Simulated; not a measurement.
# Os2H4, r2SCAN: a self-consistent calculation at fixed positions

Program: an electronic-structure code (development build), plane waves with its own PAW datasets. The cell is a known structure type with other elements put in, at an estimated volume. It was generated, and needn't be a real material.

## Input

Lengths are in Å, energies in eV and positions fractional. Keys for the starting density, mixing and convergence are left out.

```yaml
crystal:
  lattice:
    - [4.63828114, 0.0, 0.0]
    - [0.0, 2.84396803, 0.0]
    - [0.0, 0.0, 4.05602067]
  atoms:
    - { symbol: Os, position: [0.25, 0.25, 0.1535] }
    - { symbol: Os, position: [0.75, 0.75, 0.8465] }
    - { symbol: H, position: [0.058, 0.25, 0.632] }
    - { symbol: H, position: [0.442, 0.25, 0.632] }
    - { symbol: H, position: [0.558, 0.75, 0.368] }
    - { symbol: H, position: [0.942, 0.75, 0.368] }
kpoints:
  mp_grid: { grid: [4, 6, 5], shift: [0.5, 0.0, 0.0] }
magnetization:
  spin_polarized: false
scf:
  occupations: { method: cold, width: 0.2451 }
  lower_state_search: "off"
hamiltonian:
  pseudopotentials: { kind: paw }
  xc: r2scan
basis:
  ecutwfc: 500
```

## Result

- Free energy: -22852.6905 eV per cell, -3808.7817 eV per atom (its zero depends on the PAW datasets)
- Energy extrapolated to zero smearing: -22852.6937 eV per cell
- Valence electrons: 36
- k-points at the start of the run: 24
- Spin: not polarised

Electrons near each atom are the smooth valence density's integral over a sphere (radii in Å: Os 1.40, H 0.66). The spheres may overlap, only waves up to 11 Å⁻¹ are summed, and the values aren't ionic charges.

| Atom | Electrons |
|---|---|
| Os 1 | 14.53 |
| Os 2 | 14.53 |
| H 3 | 0.55 |
| H 4 | 0.55 |
| H 5 | 0.55 |
| H 6 | 0.55 |

Long-wave Fourier components of the smooth valence density, as its integral over the cell times exp(-iG·r), in electrons:

| h k l | d, Å | Re | Im |
|---|---|---|---|
| 0 0 1 | 4.056 | 11.1 | 0.00 |
| 1 0 1 | 3.053 | -14.4 | 0.00 |
| 1 0 -1 | 3.053 | 14.4 | 0.00 |
| 1 1 0 | 2.425 | -14.6 | 0.00 |
| 1 -1 0 | 2.425 | 14.6 | 0.00 |
| 0 1 1 | 2.329 | -9.44 | 0.00 |
| 0 1 -1 | 2.329 | 9.44 | 0.00 |
| 2 0 0 | 2.319 | -11.8 | 0.00 |
| 1 1 1 | 2.081 | -5.87 | 0.00 |
| 1 1 -1 | 2.081 | -5.87 | 0.00 |
| 1 -1 1 | 2.081 | 5.87 | 0.00 |
| 1 -1 -1 | 2.081 | 5.87 | 0.00 |
| 0 0 2 | 2.028 | -3.67 | 0.00 |
| 2 0 1 | 2.013 | -6.56 | 0.00 |

This state isn't known to be the ground state.
